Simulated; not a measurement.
# Zn2Si2Ce, PBEsol: a self-consistent calculation at fixed positions

Program: an electronic-structure code (development build), plane waves with its own PAW datasets. The cell is a known structure type with other elements put in, then strained and with its atoms displaced. It was generated, and needn't be a real material.

## Input

Lengths are in Å, energies in eV and positions fractional. Keys for the starting density, mixing and convergence are left out.

```yaml
crystal:
  lattice:
    - [3.999358, 0.018764, 0.037377]
    - [0.018764, 4.188686, -0.027056]
    - [0.0507, -0.036701, 5.592465]
  atoms:
    - { symbol: Zn, position: [0.97333, 0.534343, 0.507745] }
    - { symbol: Zn, position: [0.513382, 0.971177, 0.489744] }
    - { symbol: Si, position: [0.511057, 0.471224, 0.264704] }
    - { symbol: Si, position: [0.506838, 0.455799, 0.757739] }
    - { symbol: Ce, position: [0.994841, 0.986428, 0.991851] }
kpoints:
  mp_grid: { grid: [5, 4, 3], shift: [0.5, 0.0, 0.5] }
magnetization:
  spin_polarized: false
scf:
  occupations: { method: cold, width: 0.055 }
  lower_state_search: "off"
hamiltonian:
  pseudopotentials: { kind: paw }
  xc: pbesol
basis:
  ecutwfc: 420
```

## Result

- Free energy: -14290.6948 eV per cell, -2858.1390 eV per atom (its zero depends on the PAW datasets)
- Energy extrapolated to zero smearing: -14290.6948 eV per cell
- Valence electrons: 44
- k-points at the start of the run: 31
- Spin: not polarised

Electrons near each atom are the smooth valence density's integral over a sphere (radii in Å: Zn 1.40, Si 1.40, Ce 1.40). The spheres may overlap, only waves up to 11 Å⁻¹ are summed, and the values aren't ionic charges.

| Atom | Electrons |
|---|---|
| Zn 1 | 11.60 |
| Zn 2 | 11.49 |
| Si 3 | 3.45 |
| Si 4 | 3.40 |
| Ce 5 | 9.31 |

Long-wave Fourier components of the smooth valence density, as its integral over the cell times exp(-iG·r), in electrons:

| h k l | d, Å | Re | Im |
|---|---|---|---|
| 0 0 1 | 5.591 | -12.5 | 0.30 |
| 0 1 0 | 4.188 | 3.02 | 3.50 |
| 1 0 0 | 3.999 | 2.68 | 2.89 |
| 0 1 -1 | 3.373 | 5.28 | -2.39 |
| 0 1 1 | 3.331 | 5.43 | -3.74 |
| 1 0 1 | 3.281 | 5.35 | -0.79 |
| 1 0 -1 | 3.224 | 5.19 | -3.28 |
| 1 1 0 | 2.906 | -10.4 | 0.43 |
| 1 -1 0 | 2.879 | -9.64 | -1.70 |
| 0 0 2 | 2.796 | 18.3 | 0.95 |
| 1 -1 1 | 2.583 | 18.1 | 0.99 |
| 1 1 1 | 2.583 | 18.4 | 1.06 |
| 1 1 -1 | 2.574 | 18.7 | 0.51 |
| 1 -1 -1 | 2.537 | 17.2 | 0.42 |

This state isn't known to be the ground state.
